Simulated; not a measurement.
# P2Sr2Ag2, PBE: a self-consistent calculation at fixed positions

Program: an electronic-structure code (development build), plane waves with its own PAW datasets. The cell is strained, with displaced atoms. It was generated, and needn't be a real material.

## Input

Lengths are in Å, energies in eV and positions fractional. Keys for the starting density, mixing and convergence are left out.

```yaml
crystal:
  lattice:
    - [4.515305, -0.050086, 0.065595]
    - [-2.301028, 3.939269, -0.006037]
    - [0.122443, 0.057681, 8.142837]
  atoms:
    - { symbol: P, position: [0.328635, 0.671524, 0.250361] }
    - { symbol: P, position: [0.666873, 0.347171, 0.74975] }
    - { symbol: Sr, position: [0.000973, 0.001162, 0.992243] }
    - { symbol: Sr, position: [0.002819, 0.002735, 0.499901] }
    - { symbol: Ag, position: [0.328886, 0.673662, 0.751519] }
    - { symbol: Ag, position: [0.650876, 0.356624, 0.255886] }
kpoints:
  mp_grid: { grid: [5, 5, 3], shift: [0.5, 0.5, 0.5] }
magnetization:
  spin_polarized: false
scf:
  occupations: { method: fermi_dirac }
  lower_state_search: "off"
hamiltonian:
  pseudopotentials: { kind: paw }
  xc: pbe
basis:
  ecutwfc: 420
```

## Result

- Free energy: -23785.4480 eV per cell, -3964.2413 eV per atom (its zero depends on the PAW datasets)
- Energy extrapolated to zero smearing: -23785.4471 eV per cell
- Valence electrons: 68
- k-points at the start of the run: 38
- Spin: not polarised

Electrons near each atom are the smooth valence density's integral over a sphere (radii in Å: P 1.39, Sr 1.40, Ag 1.40). The spheres may overlap, only waves up to 11 Å⁻¹ are summed, and the values aren't ionic charges.

| Atom | Electrons |
|---|---|
| P 1 | 4.44 |
| P 2 | 4.45 |
| Sr 3 | 8.03 |
| Sr 4 | 8.03 |
| Ag 5 | 18.14 |
| Ag 6 | 18.13 |

Long-wave Fourier components of the smooth valence density, as the integral over the cell of the density times exp(-iG·r), in electrons:

| h k l | d, Å | Re | Im |
|---|---|---|---|
| 0 0 1 | 8.140 | -0.52 | 0.42 |
| 0 0 2 | 4.070 | -23.5 | 2.03 |
| 1 -1 0 | 3.948 | -3.12 | -2.20 |
| 0 1 0 | 3.913 | -6.99 | 1.56 |
| 1 0 0 | 3.872 | -6.42 | -1.17 |
| 1 -1 1 | 3.579 | -20.8 | -2.83 |
| 0 1 1 | 3.547 | -18.9 | 2.83 |
| 1 0 1 | 3.542 | 19.6 | 1.23 |
| 1 -1 -1 | 3.526 | 20.8 | 4.06 |
| 0 1 -1 | 3.507 | 19.4 | -1.66 |
| 1 0 -1 | 3.453 | -19.0 | -2.16 |
| 1 -1 2 | 2.861 | 21.1 | 1.78 |
| 1 0 2 | 2.852 | 22.5 | 0.56 |
| 0 1 2 | 2.841 | 23.8 | -1.72 |

This state isn't known to be the ground state.
